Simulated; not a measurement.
# ZnI2, PBE0: a self-consistent calculation at fixed positions

Program: an electronic-structure code (development build), plane waves with its own PAW datasets. The cell is a known structure type with other elements put in, at an estimated volume, with no exact symmetry. It was generated, and needn't be a real material.

## Input

Lengths are in Å, energies in eV and positions fractional. Keys for the starting density, mixing and convergence are left out.

```yaml
crystal:
  lattice:
    - [4.27905539, 0.18632112, 0.10788537]
    - [-1.97816834, 3.52252311, -0.10001705]
    - [-1.9038161, 1.02235429, 7.13244459]
  atoms:
    - { symbol: Zn, position: [0.998261, 0.968851, 0.999735] }
    - { symbol: I, position: [0.276964, 0.727626, 0.763433] }
    - { symbol: I, position: [0.742639, 0.259491, 0.257458] }
kpoints:
  mp_grid: { grid: [2, 2, 1], shift: [0, 0, 0] }
magnetization:
  spin_polarized: false
scf:
  occupations: { method: methfessel_paxton, width: 0.0421 }
hamiltonian:
  pseudopotentials: { kind: paw }
  xc: pbe0
basis:
  ecutwfc: 420
```

## Result

The hybrid ran on the mesh above. Its free energy and density were then corrected to a 5×5×3 mesh, by adding the change that a PBE run showed between the two meshes.

- Free energy: -18353.8495 eV per cell, -6117.9498 eV per atom (its zero depends on the PAW datasets)
- Valence electrons: 46
- k-points at the start of the run: 4
- Spin: not polarised

Electrons near each atom are the smooth valence density's integral over a sphere (radii in Å: Zn 1.40, I 1.40). The spheres may overlap, only waves up to 11 Å⁻¹ are summed, and the values aren't ionic charges.

| Atom | Electrons |
|---|---|
| Zn 1 | 10.72 |
| I 2 | 15.05 |
| I 3 | 15.05 |

Long-wave Fourier components of the smooth valence density, as the integral over the cell of the density times exp(-iG·r), in electrons:

| h k l | d, Å | Re | Im |
|---|---|---|---|
| 0 0 1 | 7.193 | 11.6 | -0.06 |
| 1 0 0 | 3.783 | 6.70 | 0.26 |
| 0 0 2 | 3.596 | -13.9 | 3.07 |
| 0 1 0 | 3.571 | 6.57 | 1.66 |
| 1 0 -1 | 3.566 | -14.0 | -0.01 |
| 1 -1 -1 | 3.456 | 13.0 | -1.81 |
| 1 -1 0 | 3.417 | -13.1 | 0.59 |
| 0 1 1 | 3.389 | -13.5 | 2.32 |
| 1 0 1 | 3.166 | 29.3 | -2.53 |
| 0 1 -1 | 3.037 | 28.4 | 3.77 |
| 1 -1 -2 | 2.881 | 27.2 | -0.99 |
| 1 0 -2 | 2.817 | 9.30 | 0.15 |
| 1 -1 1 | 2.814 | 3.66 | -0.76 |
| 0 1 2 | 2.728 | 8.85 | 1.48 |

This state isn't known to be the ground state.
